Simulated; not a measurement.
# Te2Sm2Se, a composed functional: a self-consistent calculation at fixed positions

Program: an electronic-structure code (development build), plane waves with its own PAW datasets. The cell is a crystal's, with a point defect. It was generated, and needn't be a real material.

## Input

Lengths are in Å, energies in eV and positions fractional. Keys for the starting density, mixing and convergence are left out.

```yaml
crystal:
  lattice:
    - [-3.571936, 7.123265, 3.564611]
    - [3.566324, -0.002457, 3.563913]
    - [3.566591, 3.560322, -0.002723]
  atoms:
    - { symbol: Te, position: [0.255415, 0.74006, 0.486848] }
    - { symbol: Te, position: [0.751717, 0.257965, 0.486095] }
    - { symbol: Sm, position: [0.999209, 0.974106, 0.012378] }
    - { symbol: Sm, position: [0.498065, 0.46089, 0.025513] }
    - { symbol: Se, position: [0.360749, 0.290938, 0.64539] }
kpoints:
  mp_grid: { grid: [3, 4, 5], shift: [0.5, 0.5, 0.0] }
magnetization:
  spin_polarized: false
scf:
  occupations: { method: fermi_dirac, width: 0.0941 }
  lower_state_search: "off"
hamiltonian:
  pseudopotentials: { kind: paw }
  xc: { exchange: { b88: 0.29, rpbe: 0.71 }, correlation: pbe }
basis:
  ecutwfc: 420
```

## Result

- Free energy: -35976.5197 eV per cell, -7195.3039 eV per atom (its zero depends on the PAW datasets)
- Energy extrapolated to zero smearing: -35975.8429 eV per cell
- Valence electrons: 80
- k-points at the start of the run: 30
- Spin: not polarised

Electrons near each atom are the smooth valence density's integral over a sphere (radii in Å: Te 1.40, Sm 1.40, Se 1.40). The spheres may overlap, only waves up to 11 Å⁻¹ are summed, and the values aren't ionic charges.

| Atom | Electrons |
|---|---|
| Te 1 | 14.30 |
| Te 2 | 14.11 |
| Sm 3 | 13.62 |
| Sm 4 | 13.73 |
| Se 5 | 15.42 |

Long-wave Fourier components of the smooth valence density, as its integral over the cell times exp(-iG·r), in electrons:

| h k l | d, Å | Re | Im |
|---|---|---|---|
| 1 0 0 | 8.235 | -10.0 | -11.6 |
| 0 1 0 | 4.300 | -4.50 | -13.7 |
| 0 1 1 | 4.300 | 13.3 | 5.33 |
| 1 0 1 | 4.297 | 13.5 | 0.27 |
| 2 0 0 | 4.118 | -3.73 | 14.1 |
| 0 0 1 | 4.118 | -9.45 | 5.48 |
| 1 -1 0 | 4.117 | 9.76 | -9.25 |
| 1 1 1 | 4.113 | -5.24 | -11.8 |
| 1 -1 -1 | 3.568 | 30.7 | -9.51 |
| 1 1 0 | 3.565 | 34.2 | 13.7 |
| 2 0 1 | 3.562 | 33.4 | -10.2 |
| 1 0 -1 | 3.274 | -2.20 | 10.2 |
| 2 -1 0 | 3.272 | -8.96 | -4.25 |
| 2 1 1 | 3.268 | -6.93 | 9.31 |

This state isn't known to be the ground state.
